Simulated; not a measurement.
# O3PbTi, PBE with spin-orbit coupling: a self-consistent calculation at fixed positions

Program: an electronic-structure code (development build), plane waves with its own PAW datasets. The cell is strained, with displaced atoms. It was generated, and needn't be a real material.

## Input

Lengths are in Å, energies in eV and positions fractional. Keys for the starting density, mixing and convergence are left out.

```yaml
crystal:
  lattice:
    - [3.85974416, -0.03742556, -0.02493968]
    - [-0.03742556, 3.87494187, 0.03819198]
    - [-0.02641477, 0.04045088, 4.03470365]
  atoms:
    - { symbol: O, position: [0.52131184, 0.9791099, 0.62130035] }
    - { symbol: O, position: [0.96509412, 0.51445209, 0.61298149] }
    - { symbol: O, position: [0.50043786, 0.4655449, 0.11708822] }
    - { symbol: Pb, position: [0.0212516, 0.03425849, 0.00111486] }
    - { symbol: Ti, position: [0.49401064, 0.46929543, 0.50824276] }
kpoints:
  mp_grid: { grid: [5, 5, 5], shift: [0.0, 0.5, 0.5] }
magnetization:
  noncollinear: true
  spin_orbit: true
scf:
  occupations: { method: gaussian, width: 0.0848 }
hamiltonian:
  pseudopotentials: { kind: paw_fr }
  xc: pbe
basis:
  ecutwfc: 420
```

## Result

- Free energy: -16149.8092 eV per cell, -3229.9618 eV per atom (its zero depends on the PAW datasets)
- Energy extrapolated to zero smearing: -16149.8092 eV per cell
- Valence electrons: 44
- k-points at the start of the run: 63
- Spin: spinor wavefunctions, with every site's spin moment under 0.01 μB

Electrons near each atom are the smooth valence density's integral over a sphere (radii in Å: O 0.95, Pb 1.40, Ti 1.40). The spheres may overlap, only waves up to 11 Å⁻¹ are summed, and the values aren't ionic charges.

| Atom | Electrons |
|---|---|
| O 1 | 5.71 |
| O 2 | 5.73 |
| O 3 | 5.89 |
| Pb 4 | 11.92 |
| Ti 5 | 12.89 |

Long-wave Fourier components of the smooth valence density, as the integral over the cell of the density times exp(-iG·r), in electrons:

| h k l | d, Å | Re | Im |
|---|---|---|---|
| 0 0 1 | 4.034 | -3.08 | 3.82 |
| 0 1 0 | 3.874 | -4.29 | -3.55 |
| 1 0 0 | 3.859 | -4.50 | 0.28 |
| 0 1 1 | 2.822 | 9.41 | 1.02 |
| 1 0 -1 | 2.806 | 11.5 | -4.05 |
| 1 0 1 | 2.771 | 9.31 | 0.46 |
| 0 1 -1 | 2.767 | 11.6 | -4.03 |
| 1 -1 0 | 2.760 | 9.45 | -1.64 |
| 1 1 0 | 2.708 | 8.49 | -0.39 |
| 1 -1 -1 | 2.303 | 7.94 | 7.76 |
| 1 -1 1 | 2.254 | 6.90 | -5.82 |
| 1 1 1 | 2.253 | 7.99 | -9.03 |
| 1 1 -1 | 2.243 | 6.49 | 4.68 |
| 0 0 2 | 2.017 | 10.0 | -9.80 |

This state isn't known to be the ground state.
